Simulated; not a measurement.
# Mn3ZnTe, PBE: a self-consistent calculation at fixed positions

Program: an electronic-structure code (development build), plane waves with its own PAW datasets. The cell is a slab in vacuum. It was generated, and needn't be a real material.

## Input

Lengths are in Å, energies in eV and positions fractional. Keys for the starting density, mixing and convergence are left out.

```yaml
crystal:
  lattice:
    - [6.249219, 0.0, 0.0]
    - [2.863019, -5.310668, 0.0]
    - [0.0, 0.0, 18.29786936]
  atoms:
    - { symbol: Mn, position: [0.596777, 0.080011, 0.46453496] }
    - { symbol: Mn, position: [0.091648, 0.569823, 0.47149681] }
    - { symbol: Mn, position: [0.602247, 0.571782, 0.46713238] }
    - { symbol: Zn, position: [0.103968, 0.074341, 0.46996126] }
    - { symbol: Te, position: [0.758452, 0.744458, 0.53546504] }
kpoints:
  mp_grid: { grid: [3, 4, 1], shift: [0.0, 0.5, 0.0] }
magnetization:
  spin_polarized: false
scf:
  occupations: { method: fermi_dirac, width: 0.1101 }
  lower_state_search: "off"
hamiltonian:
  pseudopotentials: { kind: paw }
  xc: pbe
efield:
  axis: 3
  dipole_correction: true
  amplitude: -0.129
basis:
  ecutwfc: 420
```

## Result

- Free energy: -21982.6459 eV per cell, -4396.5292 eV per atom (its zero depends on the PAW datasets)
- Energy extrapolated to zero smearing: -21982.2442 eV per cell
- Valence electrons: 73
- k-points at the start of the run: 6
- Spin: not polarised

Electrons near each atom are the smooth valence density's integral over a sphere (radii in Å: Mn 1.40, Zn 1.40, Te 1.40). The spheres may overlap, only waves up to 11 Å⁻¹ are summed, and the values aren't ionic charges.

| Atom | Electrons |
|---|---|
| Mn 1 | 14.32 |
| Mn 2 | 14.36 |
| Mn 3 | 14.43 |
| Zn 4 | 10.83 |
| Te 5 | 14.86 |

Long-wave Fourier components of the smooth valence density, as its integral over the cell times exp(-iG·r), in electrons:

| h k l | d, Å | Re | Im |
|---|---|---|---|
| 0 0 1 | 18.298 | -70.5 | -7.67 |
| 0 0 2 | 9.149 | 63.6 | 14.6 |
| 0 0 3 | 6.099 | -53.3 | -20.4 |
| 1 0 0 | 5.501 | -1.26 | 15.2 |
| 0 1 0 | 5.311 | -3.32 | 13.4 |
| 1 1 0 | 5.269 | -15.3 | 2.05 |
| 1 0 1 | 5.268 | -0.97 | -13.4 |
| 1 0 -1 | 5.268 | 3.18 | -15.6 |
| 0 1 1 | 5.100 | 0.34 | -12.8 |
| 0 1 -1 | 5.100 | 6.22 | -13.0 |
| 1 1 1 | 5.064 | 15.0 | -4.37 |
| 1 1 -1 | 5.064 | 14.4 | 0.43 |
| 1 0 2 | 4.714 | 3.22 | 10.6 |
| 1 0 -2 | 4.714 | -4.56 | 14.7 |

This state isn't known to be the ground state.
